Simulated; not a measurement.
# BaMnO3, a composed functional: a self-consistent calculation at fixed positions

Program: an electronic-structure code (development build), plane waves with its own PAW datasets. The cell is a known structure type with other elements put in, at an estimated volume. It was generated, and needn't be a real material.

## Input

Lengths are in Å, energies in eV and positions fractional. Keys for the starting density, mixing and convergence are left out.

```yaml
crystal:
  lattice:
    - [3.963558, 0.0, 0.0]
    - [0.0, 3.963558, 0.0]
    - [0.0, 0.0, 3.963558]
  atoms:
    - { symbol: Ba, position: [0.0, 0.0, 0.0] }
    - { symbol: Mn, position: [0.5, 0.5, 0.5], spin: 4.5 }
    - { symbol: O, position: [0.5, 0.5, 0.0] }
    - { symbol: O, position: [0.0, 0.5, 0.5] }
    - { symbol: O, position: [0.5, 0.0, 0.5] }
kpoints:
  mp_grid: { grid: [3, 3, 3], shift: [0, 0, 0] }
magnetization:
  spin_polarized: true
scf:
  occupations: { method: fermi_dirac }
hamiltonian:
  pseudopotentials: { kind: paw }
  xc: { preset: r2scan0, exx: 0.098 }
basis:
  ecutwfc: 500
```

## Result

The hybrid ran on the mesh above. Its free energy and density were then corrected to a 5×5×5 mesh, by adding the change that an r2SCAN run showed between the two meshes.

- Free energy: -11577.2278 eV per cell, -2315.4456 eV per atom (its zero depends on the PAW datasets)
- Valence electrons: 43
- k-points at the start of the run: 4
- Spin: collinear
- Total spin moment of the cell: about 3.4 μB

Electrons near each atom are the smooth valence density's integral over a sphere (radii in Å: Ba 1.40, Mn 1.40, O 0.95). The spheres may overlap, only waves up to 11 Å⁻¹ are summed, and the values aren't ionic charges. The spin moments are the program's own, from other spheres that don't overlap.

| Atom | Electrons | Spin moment, μB |
|---|---|---|
| Ba 1 | 7.44 | 0.01 |
| Mn 2 | 14.98 | 2.90 |
| O 3 | 5.69 | 0.11 |
| O 4 | 5.69 | 0.11 |
| O 5 | 5.69 | 0.11 |

Long-wave Fourier components of the smooth valence density, as the integral over the cell of the density times exp(-iG·r), in electrons:

| h k l | d, Å | Re | Im |
|---|---|---|---|
| 0 0 1 | 3.964 | -11.5 | 0.00 |
| 0 1 0 | 3.964 | -11.5 | 0.00 |
| 1 0 0 | 3.964 | -11.5 | 0.00 |
| 0 1 1 | 2.803 | 8.37 | 0.00 |
| 0 1 -1 | 2.803 | 8.37 | 0.00 |
| 1 0 1 | 2.803 | 8.37 | 0.00 |
| 1 0 -1 | 2.803 | 8.37 | 0.00 |
| 1 1 0 | 2.803 | 8.37 | 0.00 |
| 1 -1 0 | 2.803 | 8.37 | 0.00 |
| 1 1 1 | 2.288 | 4.08 | 0.00 |
| 1 1 -1 | 2.288 | 4.08 | 0.00 |
| 1 -1 1 | 2.288 | 4.08 | 0.00 |
| 1 -1 -1 | 2.288 | 4.08 | 0.00 |
| 0 0 2 | 1.982 | 17.2 | 0.00 |

This state isn't known to be the ground state. The atoms' spin moments are those before the correction to the finer mesh.
